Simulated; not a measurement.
# Sc2Fe2O6, PBE: a self-consistent calculation at fixed positions

Program: an electronic-structure code (development build), plane waves with its own PAW datasets. The cell matches entry 4122825 of the Crystallography Open Database, at 1.016 times its volume per atom.

## Input

Lengths are in Å, energies in eV and positions fractional. Keys for the starting density, mixing and convergence are left out.

```yaml
crystal:
  lattice:
    - [2.611781, 4.523737, 0.0]
    - [-2.611781, 4.523737, 0.0]
    - [0.0, -3.015821, 4.669353]
  atoms:
    - { symbol: Sc, position: [0.2105, 0.2105, 0.6315] }
    - { symbol: Sc, position: [0.7105, 0.7105, 0.1315] }
    - { symbol: Fe, position: [0.0, 0.0, 0.0] }
    - { symbol: Fe, position: [0.5, 0.5, 0.5] }
    - { symbol: O, position: [0.1205, 0.3997, 0.3135] }
    - { symbol: O, position: [0.7933, 0.1205, 0.3135] }
    - { symbol: O, position: [0.3997, 0.7933, 0.3135] }
    - { symbol: O, position: [0.2933, 0.8997, 0.8135] }
    - { symbol: O, position: [0.8997, 0.6205, 0.8135] }
    - { symbol: O, position: [0.6205, 0.2933, 0.8135] }
kpoints:
  mp_grid: { grid: [4, 4, 4], shift: [0.0, 0.0, 0.5] }
magnetization:
  spin_polarized: false
scf:
  occupations: { method: fermi_dirac }
  lower_state_search: "off"
hamiltonian:
  pseudopotentials: { kind: paw }
  xc: pbe
basis:
  ecutwfc: 420
```

## Result

- Free energy: -16644.1586 eV per cell, -1664.4159 eV per atom (its zero depends on the PAW datasets)
- Energy extrapolated to zero smearing: -16643.9631 eV per cell
- Valence electrons: 90
- k-points at the start of the run: 10
- Spin: not polarised

Electrons near each atom are the smooth valence density's integral over a sphere (radii in Å: Sc 1.40, Fe 1.40, O 0.95). The spheres may overlap, only waves up to 11 Å⁻¹ are summed, and the values aren't ionic charges.

| Atom | Electrons |
|---|---|
| Sc 1 | 10.02 |
| Sc 2 | 10.02 |
| Fe 3 | 15.94 |
| Fe 4 | 15.94 |
| O 5 | 5.67 |
| O 6 | 5.67 |
| O 7 | 5.67 |
| O 8 | 5.67 |
| O 9 | 5.67 |
| O 10 | 5.67 |

Long-wave Fourier components of the smooth valence density, as its integral over the cell times exp(-iG·r), in electrons:

| h k l | d, Å | Re | Im |
|---|---|---|---|
| 0 1 -1 | 3.800 | 14.3 | 10.1 |
| 1 0 -1 | 3.800 | 14.3 | 10.1 |
| 1 1 0 | 3.800 | 14.3 | -10.1 |
| 1 1 -2 | 2.769 | 24.9 | -9.46 |
| 0 1 1 | 2.769 | 24.9 | 9.46 |
| 1 0 1 | 2.769 | 24.9 | 9.46 |
| 1 2 -1 | 2.612 | 20.3 | 0.00 |
| 1 -1 0 | 2.612 | 20.3 | 0.00 |
| 2 1 -1 | 2.612 | 20.3 | 0.00 |
| 0 0 2 | 2.335 | 3.20 | 5.75 |
| 1 2 0 | 2.279 | 16.3 | -6.87 |
| 1 2 -2 | 2.279 | -16.3 | -6.87 |
| 1 -1 1 | 2.279 | 16.3 | -6.87 |
| 1 -1 -1 | 2.279 | -16.3 | -6.87 |

This state isn't known to be the ground state.
